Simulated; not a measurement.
# Al4Sr, HSE06: a self-consistent calculation at fixed positions

Program: an electronic-structure code (development build), plane waves with its own PAW datasets. The cell is strained, with displaced atoms. It was generated, and needn't be a real material.

## Input

Lengths are in Å, energies in eV and positions fractional. Keys for the starting density, mixing and convergence are left out.

```yaml
crystal:
  lattice:
    - [0.023188, 4.405371, 0.053448]
    - [4.519024, 0.023188, 0.0306]
    - [2.232912, 2.147567, -5.789102]
  atoms:
    - { symbol: Al, position: [0.755258, 0.26444, 0.508287] }
    - { symbol: Al, position: [0.244457, 0.720939, 0.527515] }
    - { symbol: Al, position: [0.462868, 0.374592, 0.205091] }
    - { symbol: Al, position: [0.6122, 0.566964, 0.783632] }
    - { symbol: Sr, position: [0.022808, 0.970719, 0.973991] }
kpoints:
  mp_grid: { grid: [3, 3, 2], shift: [0, 0, 0] }
magnetization:
  spin_polarized: false
scf:
  occupations: { method: gaussian, width: 0.1385 }
hamiltonian:
  pseudopotentials: { kind: paw }
  xc: hse06
basis:
  ecutwfc: 420
```

## Result

The hybrid ran on the mesh above. Its free energy and density were then corrected to a 4×4×3 mesh, by adding the change that a PBE run showed between the two meshes.

- Free energy: -5698.8455 eV per cell, -1139.7691 eV per atom (its zero depends on the PAW datasets)
- Valence electrons: 22
- k-points at the start of the run: 10
- Spin: not polarised

Electrons near each atom are the smooth valence density's integral over a sphere (radii in Å: Al 1.40, Sr 1.40). The spheres may overlap, only waves up to 11 Å⁻¹ are summed, and the values aren't ionic charges.

| Atom | Electrons |
|---|---|
| Al 1 | 1.96 |
| Al 2 | 1.93 |
| Al 3 | 2.05 |
| Al 4 | 2.22 |
| Sr 5 | 8.04 |

Long-wave Fourier components of the smooth valence density, as its integral over the cell times exp(-iG·r), in electrons:

| h k l | d, Å | Re | Im |
|---|---|---|---|
| 0 0 1 | 5.830 | 4.71 | 1.76 |
| 0 1 0 | 4.232 | 3.72 | 0.75 |
| 0 1 1 | 4.195 | 4.22 | 1.72 |
| 1 0 0 | 4.152 | 4.03 | -0.32 |
| 1 0 1 | 4.088 | 4.67 | 0.44 |
| 1 1 1 | 3.170 | 4.72 | 1.06 |
| 1 -1 0 | 3.138 | 4.44 | -2.03 |
| 0 1 -1 | 2.966 | 5.04 | 0.20 |
| 1 0 -1 | 2.949 | 4.42 | -1.41 |
| 0 1 2 | 2.928 | 4.30 | 2.30 |
| 0 0 2 | 2.915 | 4.13 | 1.19 |
| 1 0 2 | 2.881 | 4.67 | 0.68 |
| 1 1 0 | 2.816 | 5.30 | 0.16 |
| 1 -1 -1 | 2.772 | 4.47 | -2.02 |

This state isn't known to be the ground state.
